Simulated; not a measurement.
# Cu4Sb2, PBE: a self-consistent calculation at fixed positions

Program: an electronic-structure code (development build), plane waves with its own PAW datasets. The cell is strained, with displaced atoms. It was generated, and needn't be a real material.

## Input

Lengths are in Å, energies in eV and positions fractional. Keys for the starting density, mixing and convergence are left out.

```yaml
crystal:
  lattice:
    - [4.139032, 0.083011, -0.012319]
    - [0.083011, 3.942072, 0.095673]
    - [-0.018797, 0.145979, 6.15505]
  atoms:
    - { symbol: Cu, position: [0.963029, 0.00678, 0.978848] }
    - { symbol: Cu, position: [0.45958, 0.501429, 0.018745] }
    - { symbol: Cu, position: [0.988179, 0.543727, 0.277719] }
    - { symbol: Cu, position: [0.511063, 0.993509, 0.710592] }
    - { symbol: Sb, position: [0.971609, 0.46286, 0.734397] }
    - { symbol: Sb, position: [0.454154, 0.971447, 0.318887] }
kpoints:
  mp_grid: { grid: [4, 5, 3], shift: [0.5, 0.0, 0.5] }
magnetization:
  spin_polarized: false
scf:
  occupations: { method: fermi_dirac }
  lower_state_search: "off"
hamiltonian:
  pseudopotentials: { kind: paw }
  xc: pbe
basis:
  ecutwfc: 420
```

## Result

- Free energy: -39468.7665 eV per cell, -6578.1277 eV per atom (its zero depends on the PAW datasets)
- Energy extrapolated to zero smearing: -39468.7366 eV per cell
- Valence electrons: 106
- k-points at the start of the run: 30
- Spin: not polarised

Electrons near each atom are the smooth valence density's integral over a sphere (radii in Å: Cu 1.40, Sb 1.40). The spheres may overlap, only waves up to 11 Å⁻¹ are summed, and the values aren't ionic charges.

| Atom | Electrons |
|---|---|
| Cu 1 | 18.77 |
| Cu 2 | 18.60 |
| Cu 3 | 18.50 |
| Cu 4 | 18.61 |
| Sb 5 | 13.26 |
| Sb 6 | 13.19 |

Long-wave Fourier components of the smooth valence density, as its integral over the cell times exp(-iG·r), in electrons:

| h k l | d, Å | Re | Im |
|---|---|---|---|
| 0 0 1 | 6.150 | 21.0 | 1.13 |
| 1 0 0 | 4.136 | 0.36 | 0.83 |
| 0 1 0 | 3.936 | 0.70 | 3.93 |
| 1 0 -1 | 3.444 | 9.32 | 8.28 |
| 1 0 1 | 3.420 | -0.95 | -7.87 |
| 0 1 1 | 3.390 | 3.09 | 13.2 |
| 0 1 -1 | 3.245 | -11.5 | -17.0 |
| 0 0 2 | 3.075 | -13.0 | 3.56 |
| 1 1 0 | 2.912 | -16.0 | 2.17 |
| 1 -1 0 | 2.794 | -16.7 | 3.79 |
| 1 1 1 | 2.663 | 38.3 | 6.45 |
| 1 1 -1 | 2.602 | 33.2 | 7.60 |
| 1 -1 -1 | 2.583 | 42.5 | 8.92 |
| 1 -1 1 | 2.507 | 27.4 | 6.75 |

This state isn't known to be the ground state.
